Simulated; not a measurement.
# B3NaSr4N6, r2SCAN: a self-consistent calculation at fixed positions

Program: an electronic-structure code (development build), plane waves with its own PAW datasets. The cell is a known structure type with other elements put in, then strained and with its atoms displaced. It was generated, and needn't be a real material.

## Input

Lengths are in Å, energies in eV and positions fractional. Keys for the starting density, mixing and convergence are left out.

```yaml
crystal:
  lattice:
    - [-3.755436, 3.820241, 3.763157]
    - [3.827457, -3.994023, 4.00896]
    - [3.834429, 4.073016, -3.936938]
  atoms:
    - { symbol: B, position: [0.995671, 0.498874, 0.499797] }
    - { symbol: B, position: [0.504533, 0.003402, 0.498616] }
    - { symbol: B, position: [0.506533, 0.503145, 0.998243] }
    - { symbol: Na, position: [0.000267, 0.994626, 0.001118] }
    - { symbol: Sr, position: [0.497431, 0.503549, 0.50299] }
    - { symbol: Sr, position: [0.504962, 0.992757, 0.994055] }
    - { symbol: Sr, position: [0.999313, 0.996021, 0.503744] }
    - { symbol: Sr, position: [0.000848, 0.502037, 0.006813] }
    - { symbol: "N", position: [0.994764, 0.333353, 0.331796] }
    - { symbol: "N", position: [0.32951, 0.000628, 0.333168] }
    - { symbol: "N", position: [0.009283, 0.68189, 0.67877] }
    - { symbol: "N", position: [0.6713, 0.006005, 0.672188] }
    - { symbol: "N", position: [0.325098, 0.327189, 0.997205] }
    - { symbol: "N", position: [0.672568, 0.67027, 0.002712] }
kpoints:
  mp_grid: { grid: [4, 3, 3], shift: [0.0, 0.0, 0.0] }
magnetization:
  spin_polarized: false
scf:
  occupations: { method: tetrahedron }
  lower_state_search: "off"
hamiltonian:
  pseudopotentials: { kind: paw }
  xc: r2scan
basis:
  ecutwfc: 500
```

## Result

- Free energy: -18504.3051 eV per cell, -1321.7361 eV per atom (its zero depends on the PAW datasets)
- Valence electrons: 88
- k-points at the start of the run: 19
- Spin: not polarised

Electrons near each atom are the smooth valence density's integral over a sphere (radii in Å: B 1.15, Na 1.40, Sr 1.40, N 1.02). The spheres may overlap, only waves up to 11 Å⁻¹ are summed, and the values aren't ionic charges.

| Atom | Electrons |
|---|---|
| B 1 | 4.67 |
| B 2 | 4.46 |
| B 3 | 4.50 |
| Na 4 | 8.37 |
| Sr 5 | 7.98 |
| Sr 6 | 8.00 |
| Sr 7 | 8.00 |
| Sr 8 | 7.99 |
| N 9 | 5.16 |
| N 10 | 5.09 |
| N 11 | 5.08 |
| N 12 | 5.09 |
| N 13 | 5.01 |
| N 14 | 5.17 |

Long-wave Fourier components of the smooth valence density, as its integral over the cell times exp(-iG·r), in electrons:

| h k l | d, Å | Re | Im |
|---|---|---|---|
| 0 1 -1 | 5.661 | 5.94 | -0.26 |
| 0 0 1 | 5.553 | 6.32 | 0.46 |
| 0 1 0 | 5.507 | 6.46 | 1.00 |
| 1 -1 0 | 5.438 | 5.89 | 0.01 |
| 1 0 0 | 5.414 | 6.40 | 0.14 |
| 1 0 -1 | 5.401 | 5.99 | 0.82 |
| 1 -1 1 | 3.943 | 1.03 | 0.32 |
| 1 1 -1 | 3.883 | 0.84 | -0.63 |
| 1 -1 -1 | 3.830 | 1.02 | -0.26 |
| 0 1 -2 | 3.257 | -6.00 | 0.00 |
| 1 -2 1 | 3.231 | -6.05 | 0.08 |
| 0 2 -1 | 3.229 | -6.05 | 0.83 |
| 1 1 -2 | 3.208 | -6.33 | 0.62 |
| 1 0 1 | 3.181 | -5.17 | -0.06 |

This state isn't known to be the ground state.
